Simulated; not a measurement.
# FeF6Rb2K, LDA +U: a self-consistent calculation at fixed positions

Program: an electronic-structure code (development build), plane waves with its own PAW datasets. The cell is a slab in vacuum. It was generated, and needn't be a real material.

## Input

Lengths are in Å, energies in eV and positions fractional. Keys for the starting density, mixing and convergence are left out.

```yaml
crystal:
  lattice:
    - [6.143478, 0.0, 0.0]
    - [2.957794, 5.102013, 0.0]
    - [0.0, 0.0, 20.73548685]
  atoms:
    - { symbol: Fe, position: [0.195215, 0.243365, 0.53206957], spin: 4.0 }
    - { symbol: F, position: [0.351249, 0.344419, 0.47774278] }
    - { symbol: F, position: [0.051057, 0.50784, 0.58636063] }
    - { symbol: F, position: [0.047914, 0.084714, 0.58405867] }
    - { symbol: F, position: [0.365875, 0.921414, 0.47387561] }
    - { symbol: F, position: [0.477203, 0.076444, 0.5859187] }
    - { symbol: F, position: [0.911912, 0.355066, 0.47680234] }
    - { symbol: Rb, position: [0.528157, 0.561762, 0.59007473] }
    - { symbol: Rb, position: [0.84378, 0.896081, 0.46798224] }
    - { symbol: K, position: [0.536672, 0.549859, 0.40992527] }
kpoints:
  mp_grid: { grid: [4, 4, 1], shift: [0.0, 0.0, 0.0] }
magnetization:
  spin_polarized: true
  magnetic_field: -24.92
scf:
  occupations: { method: gaussian, width: 0.042 }
hamiltonian:
  pseudopotentials: { kind: paw }
  xc: lda
  hubbard: { projectors: atomic, sites: [{ species: Fe, l: d, u_eff: 1.97 }] }
efield:
  axis: 3
  dipole_correction: true
basis:
  ecutwfc: 420
```

## Result

- Free energy: -17025.2876 eV per cell, -1702.5288 eV per atom (its zero depends on the PAW datasets)
- Energy extrapolated to zero smearing: -17025.2861 eV per cell
- Valence electrons: 85
- k-points at the start of the run: 10
- Spin: collinear
- Total spin moment of the cell: about -5.0 μB

Electrons near each atom are the smooth valence density's integral over a sphere (radii in Å: Fe 1.40, F 0.96, Rb 1.40, K 1.40). The spheres may overlap, only waves up to 11 Å⁻¹ are summed, and the values aren't ionic charges. The spin moments are the program's own, from other spheres that don't overlap.

| Atom | Electrons | Spin moment, μB |
|---|---|---|
| Fe 1 | 17.00 | -3.65 |
| F 2 | 6.76 | -0.09 |
| F 3 | 6.71 | -0.19 |
| F 4 | 6.66 | -0.12 |
| F 5 | 6.69 | -0.05 |
| F 6 | 6.68 | -0.15 |
| F 7 | 6.71 | -0.07 |
| Rb 8 | 7.43 | 0.00 |
| Rb 9 | 7.43 | 0.00 |
| K 10 | 7.92 | -0.01 |

Eigenvalues of the Hubbard occupation matrices (spin up; spin down):

- Fe 1 3d: 0.18 0.19 0.20 0.35 0.36; 0.97 0.99 1.00 1.00 1.00

Long-wave Fourier components of the smooth valence density, as its integral over the cell times exp(-iG·r), in electrons:

| h k l | d, Å | Re | Im |
|---|---|---|---|
| 0 0 1 | 20.735 | -77.8 | 9.20 |
| 0 0 2 | 10.368 | 58.7 | -15.0 |
| 0 0 3 | 6.912 | -33.9 | 15.3 |
| 1 0 0 | 5.315 | -1.75 | -16.4 |
| 1 1 0 | 5.211 | -13.9 | -12.9 |
| 0 0 4 | 5.184 | 10.8 | -9.99 |
| 1 0 1 | 5.149 | 5.97 | 19.8 |
| 1 0 -1 | 5.149 | -4.75 | 11.9 |
| 0 1 0 | 5.102 | -3.79 | -18.6 |
| 1 1 1 | 5.054 | 15.3 | 5.52 |
| 1 1 -1 | 5.054 | 13.0 | 17.8 |
| 0 1 1 | 4.954 | 7.95 | 20.3 |
| 0 1 -1 | 4.954 | -2.78 | 16.1 |
| 1 0 2 | 4.730 | -7.35 | -21.2 |

This state isn't known to be the ground state.
